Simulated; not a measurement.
# ErAs, r2SCAN: a self-consistent calculation at fixed positions

Program: an electronic-structure code (development build), plane waves with its own PAW datasets. The cell is a slab in vacuum. It was generated, and needn't be a real material.

## Input

Lengths are in Å, energies in eV and positions fractional. Keys for the starting density, mixing and convergence are left out.

```yaml
crystal:
  lattice:
    - [4.007383, 0.0, 0.0]
    - [2.035122, 3.477206, 0.0]
    - [0.0, 0.0, 18.54252904]
  atoms:
    - { symbol: Er, position: [0.055731, 0.184555, 0.45840565], spin: 3.0 }
    - { symbol: As, position: [0.761057, 0.78482, 0.54159436] }
kpoints:
  mp_grid: { grid: [5, 5, 1], shift: [0.5, 0.0, 0.0] }
magnetization:
  spin_polarized: true
scf:
  occupations: { method: methfessel_paxton, width: 0.0829 }
hamiltonian:
  pseudopotentials: { kind: paw }
  xc: r2scan
efield:
  axis: 3
  dipole_correction: true
basis:
  ecutwfc: 500
```

## Result

- Free energy: -16964.1081 eV per cell, -8482.0541 eV per atom (its zero depends on the PAW datasets)
- Energy extrapolated to zero smearing: -16964.1085 eV per cell
- Valence electrons: 37
- k-points at the start of the run: 13
- Spin: collinear
- Total spin moment of the cell: about 3.0 μB

Electrons near each atom are the smooth valence density's integral over a sphere (radii in Å: Er 1.40, As 1.40). The spheres may overlap, only waves up to 11 Å⁻¹ are summed, and the values aren't ionic charges. The spin moments are the program's own, from other spheres that don't overlap.

| Atom | Electrons | Spin moment, μB |
|---|---|---|
| Er 1 | 19.84 | 2.90 |
| As 2 | 14.02 | 0.02 |

Long-wave Fourier components of the smooth valence density, as its integral over the cell times exp(-iG·r), in electrons:

| h k l | d, Å | Re | Im |
|---|---|---|---|
| 0 0 1 | 18.543 | -35.3 | -1.68 |
| 0 0 2 | 9.271 | 30.4 | 3.09 |
| 0 0 3 | 6.181 | -23.5 | -4.07 |
| 0 0 4 | 4.636 | 15.5 | 4.63 |
| 0 0 5 | 3.708 | -7.47 | -4.78 |
| 1 1 0 | 3.486 | -9.68 | -12.5 |
| 0 1 0 | 3.477 | 8.67 | -3.47 |
| 1 0 0 | 3.459 | 15.4 | 5.67 |
| 1 1 1 | 3.426 | 4.50 | 9.08 |
| 1 1 -1 | 3.426 | 14.0 | 14.8 |
| 0 1 1 | 3.418 | -14.6 | 2.32 |
| 0 1 -1 | 3.418 | -1.99 | 4.36 |
| 1 0 1 | 3.400 | -18.9 | -8.98 |
| 1 0 -1 | 3.400 | -10.7 | -1.88 |

This state isn't known to be the ground state. An open f shell has many self-consistent states, and a run often ends in a higher one.
